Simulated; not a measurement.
# Pt4Te4Se4Ga, a composed functional: a self-consistent calculation at fixed positions

Program: an electronic-structure code (development build), plane waves with its own PAW datasets. The cell is disordered. It was generated, and needn't be a real material.

## Input

Lengths are in Å, energies in eV and positions fractional. Keys for the starting density, mixing and convergence are left out.

```yaml
crystal:
  lattice:
    - [6.307371, 0.073145, 4.773461]
    - [-0.033272, 6.086711, 0.525284]
    - [-2.006212, 0.409076, 6.688179]
  atoms:
    - { symbol: Pt, position: [0.970756, 0.793777, 0.332221] }
    - { symbol: Pt, position: [0.076223, 0.333734, 0.244617] }
    - { symbol: Pt, position: [0.903716, 0.794712, 0.776682] }
    - { symbol: Pt, position: [0.353126, 0.702074, 0.087719] }
    - { symbol: Te, position: [0.245, 0.971988, 0.45823] }
    - { symbol: Te, position: [0.612454, 0.022096, 0.477818] }
    - { symbol: Te, position: [0.624738, 0.447293, 0.641505] }
    - { symbol: Te, position: [0.680087, 0.663442, 0.206896] }
    - { symbol: Se, position: [0.253862, 0.61047, 0.760096] }
    - { symbol: Se, position: [0.421564, 0.166491, 0.011108] }
    - { symbol: Se, position: [0.381354, 0.393624, 0.421325] }
    - { symbol: Se, position: [0.023413, 0.355235, 0.667529] }
    - { symbol: Ga, position: [0.812357, 0.238012, 0.070626] }
kpoints:
  mp_grid: { grid: [3, 3, 3], shift: [0.5, 0.0, 0.0] }
magnetization:
  spin_polarized: false
scf:
  occupations: { method: gaussian, width: 0.2519 }
  lower_state_search: "off"
hamiltonian:
  pseudopotentials: { kind: paw }
  xc: { exchange: r2scan, correlation: pbesol }
total_charge: 1
basis:
  ecutwfc: 500
```

## Result

- Free energy: -103952.8257 eV per cell, -7996.3712 eV per atom (its zero depends on the PAW datasets)
- Energy extrapolated to zero smearing: -103952.6954 eV per cell
- Valence electrons: 212
- k-points at the start of the run: 14
- Spin: not polarised

Electrons near each atom are the smooth valence density's integral over a sphere (radii in Å: Pt 1.40, Te 1.40, Se 1.40, Ga 1.40). The spheres may overlap, only waves up to 11 Å⁻¹ are summed, and the values aren't ionic charges.

| Atom | Electrons |
|---|---|
| Pt 1 | 16.67 |
| Pt 2 | 16.64 |
| Pt 3 | 16.62 |
| Pt 4 | 16.64 |
| Te 5 | 13.91 |
| Te 6 | 13.97 |
| Te 7 | 13.88 |
| Te 8 | 14.00 |
| Se 9 | 14.81 |
| Se 10 | 14.76 |
| Se 11 | 14.98 |
| Se 12 | 14.78 |
| Ga 13 | 11.59 |

Long-wave Fourier components of the smooth valence density, as its integral over the cell times exp(-iG·r), in electrons:

| h k l | d, Å | Re | Im |
|---|---|---|---|
| 1 0 0 | 7.413 | 2.66 | -13.2 |
| 0 0 1 | 6.499 | -17.1 | -16.6 |
| 0 1 0 | 6.047 | -19.8 | 4.53 |
| 1 0 1 | 6.024 | -7.52 | 7.85 |
| 0 1 1 | 4.747 | -5.39 | -7.46 |
| 1 1 0 | 4.704 | -3.24 | 14.6 |
| 1 -1 0 | 4.668 | 2.35 | 0.67 |
| 1 1 1 | 4.569 | -7.47 | 2.20 |
| 1 0 -1 | 4.219 | -3.07 | -3.14 |
| 0 1 -1 | 4.164 | -0.85 | 13.6 |
| 1 -1 1 | 4.019 | -10.0 | 0.48 |
| 2 0 1 | 3.840 | -9.45 | 31.9 |
| 2 0 0 | 3.707 | 4.50 | 14.0 |
| 1 -1 -1 | 3.598 | -16.8 | 20.2 |

This state isn't known to be the ground state.
